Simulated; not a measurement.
# Hg2Cs2Lu2Se6, r2SCAN: a self-consistent calculation at fixed positions

Program: an electronic-structure code (development build), plane waves with its own PAW datasets. The cell is a known structure type with other elements put in, then strained and with its atoms displaced. It was generated, and needn't be a real material.

## Input

Lengths are in Å, energies in eV and positions fractional. Keys for the starting density, mixing and convergence are left out.

```yaml
crystal:
  lattice:
    - [4.224908, 0.044501, 0.040932]
    - [2.028992, -7.980893, -0.108107]
    - [-0.106601, -0.178536, -10.909016]
  atoms:
    - { symbol: Hg, position: [0.441391, 0.084437, 0.755126] }
    - { symbol: Hg, position: [0.518524, 0.9158, 0.244868] }
    - { symbol: Cs, position: [0.757671, 0.514656, 0.74625] }
    - { symbol: Cs, position: [0.255353, 0.489885, 0.259466] }
    - { symbol: Lu, position: [0.979659, 0.001883, 0.000884] }
    - { symbol: Lu, position: [0.023301, 0.994582, 0.493672] }
    - { symbol: Se, position: [0.375509, 0.247195, 0.960851] }
    - { symbol: Se, position: [0.608606, 0.757706, 0.456154] }
    - { symbol: Se, position: [0.620943, 0.758728, 0.040909] }
    - { symbol: Se, position: [0.384367, 0.238273, 0.548803] }
    - { symbol: Se, position: [0.082576, 0.873343, 0.739182] }
    - { symbol: Se, position: [0.912057, 0.133671, 0.250565] }
kpoints:
  mp_grid: { grid: [5, 3, 2], shift: [0.5, 0.0, 0.5] }
magnetization:
  spin_polarized: false
scf:
  occupations: { method: gaussian, width: 0.0162 }
  lower_state_search: "off"
hamiltonian:
  pseudopotentials: { kind: paw }
  xc: r2scan
basis:
  ecutwfc: 500
```

## Result

- Free energy: -101400.0998 eV per cell, -8450.0083 eV per atom (its zero depends on the PAW datasets)
- Energy extrapolated to zero smearing: -101400.0998 eV per cell
- Valence electrons: 204
- k-points at the start of the run: 15
- Spin: not polarised

Electrons near each atom are the smooth valence density's integral over a sphere (radii in Å: Hg 1.40, Cs 1.40, Lu 1.40, Se 1.40). The spheres may overlap, only waves up to 11 Å⁻¹ are summed, and the values aren't ionic charges.

| Atom | Electrons |
|---|---|
| Hg 1 | 18.70 |
| Hg 2 | 18.67 |
| Cs 3 | 6.70 |
| Cs 4 | 6.69 |
| Lu 5 | 22.67 |
| Lu 6 | 22.72 |
| Se 7 | 15.05 |
| Se 8 | 15.10 |
| Se 9 | 15.07 |
| Se 10 | 15.10 |
| Se 11 | 15.12 |
| Se 12 | 15.10 |

Long-wave Fourier components of the smooth valence density, as its integral over the cell times exp(-iG·r), in electrons:

| h k l | d, Å | Re | Im |
|---|---|---|---|
| 0 0 1 | 10.903 | -0.22 | -0.79 |
| 0 1 0 | 7.999 | 87.2 | 0.23 |
| 0 1 1 | 6.551 | 11.5 | -2.48 |
| 0 1 -1 | 6.353 | -11.1 | -1.31 |
| 0 0 2 | 5.452 | 17.3 | -0.92 |
| 0 1 2 | 4.574 | 8.63 | 0.41 |
| 0 1 -2 | 4.439 | 7.24 | 1.74 |
| 1 0 0 | 4.104 | -6.16 | -4.39 |
| 1 1 0 | 4.063 | -2.25 | -4.13 |
| 0 2 0 | 3.999 | 10.6 | 0.98 |
| 1 0 -1 | 3.876 | -20.7 | 5.34 |
| 1 1 -1 | 3.820 | 13.4 | 7.40 |
| 1 0 1 | 3.808 | 19.1 | 6.37 |
| 1 1 1 | 3.795 | -18.7 | 2.05 |

This state isn't known to be the ground state.
